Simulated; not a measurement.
# VF6Cs2Tl, PBE +U: a self-consistent calculation at fixed positions

Program: an electronic-structure code (development build), plane waves with its own PAW datasets. The cell is disordered. It was generated, and needn't be a real material.

## Input

Lengths are in Å, energies in eV and positions fractional. Keys for the starting density, mixing and convergence are left out.

```yaml
crystal:
  lattice:
    - [5.691885, 0.23748, -0.905536]
    - [0.443095, 6.149393, -0.64989]
    - [1.4313, 0.816891, 5.636231]
  atoms:
    - { symbol: V, position: [0.918962, 0.004826, 0.283983] }
    - { symbol: F, position: [0.83612, 0.868922, 0.694444] }
    - { symbol: F, position: [0.714161, 0.436672, 0.738316] }
    - { symbol: F, position: [0.895073, 0.388186, 0.399304] }
    - { symbol: F, position: [0.113037, 0.657514, 0.419188] }
    - { symbol: F, position: [0.968856, 0.743956, 0.937239] }
    - { symbol: F, position: [0.882884, 0.639393, 0.254982] }
    - { symbol: Cs, position: [0.369086, 0.231098, 0.513115] }
    - { symbol: Cs, position: [0.457083, 0.767035, 0.030613] }
    - { symbol: Tl, position: [0.076796, 0.377099, 0.029497] }
kpoints:
  mp_grid: { grid: [3, 3, 3], shift: [0.5, 0.5, 0.0] }
magnetization:
  spin_polarized: true
  magnetic_field: 9.56
scf:
  occupations: { method: gaussian, width: 0.2844 }
hamiltonian:
  pseudopotentials: { kind: paw }
  xc: pbe
  hubbard:
    projectors: all-electron-ortho-atomic
    sites: [{ species: V, l: d, u_eff: 2.65 }]
basis:
  ecutwfc: 420
```

## Result

- Free energy: -30539.0842 eV per cell, -3053.9084 eV per atom (its zero depends on the PAW datasets)
- Energy extrapolated to zero smearing: -30539.0380 eV per cell
- Valence electrons: 86
- k-points at the start of the run: 14
- Spin: collinear
- Total spin moment of the cell: about 2.0 μB

Electrons near each atom are the smooth valence density's integral over a sphere (radii in Å: V 1.40, F 0.96, Cs 1.40, Tl 1.40). The spheres may overlap, only waves up to 11 Å⁻¹ are summed, and the values aren't ionic charges. The spin moments are the program's own, from other spheres that don't overlap.

| Atom | Electrons | Spin moment, μB |
|---|---|---|
| V 1 | 11.51 | 2.53 |
| F 2 | 6.59 | -0.23 |
| F 3 | 6.61 | -0.01 |
| F 4 | 6.66 | -0.13 |
| F 5 | 6.64 | -0.21 |
| F 6 | 6.63 | -0.28 |
| F 7 | 6.70 | -0.38 |
| Cs 8 | 6.70 | 0.01 |
| Cs 9 | 6.71 | 0.01 |
| Tl 10 | 11.28 | 0.01 |

Eigenvalues of the Hubbard occupation matrices (spin up; spin down):

- V 1 3d: 0.09 0.30 0.95 0.98 0.99; 0.01 0.02 0.04 0.04 0.07

Long-wave Fourier components of the smooth valence density, as its integral over the cell times exp(-iG·r), in electrons:

| h k l | d, Å | Re | Im |
|---|---|---|---|
| 0 1 0 | 6.143 | -10.0 | 7.50 |
| 0 0 1 | 5.840 | -0.09 | -11.5 |
| 1 0 0 | 5.698 | 32.1 | 11.8 |
| 1 1 0 | 4.461 | -9.47 | 7.80 |
| 0 1 1 | 4.327 | -2.29 | 4.43 |
| 1 0 1 | 4.274 | -2.36 | -19.1 |
| 0 1 -1 | 4.144 | -3.35 | 8.31 |
| 1 -1 0 | 3.942 | 1.18 | -4.26 |
| 1 0 -1 | 3.908 | 4.40 | 11.0 |
| 1 1 1 | 3.732 | -5.88 | -6.10 |
| 1 1 -1 | 3.384 | -6.11 | -6.50 |
| 1 -1 1 | 3.321 | 8.18 | 12.1 |
| 1 -1 -1 | 3.217 | -5.81 | 4.06 |
| 0 2 0 | 3.071 | -2.09 | 10.6 |

This state isn't known to be the ground state.
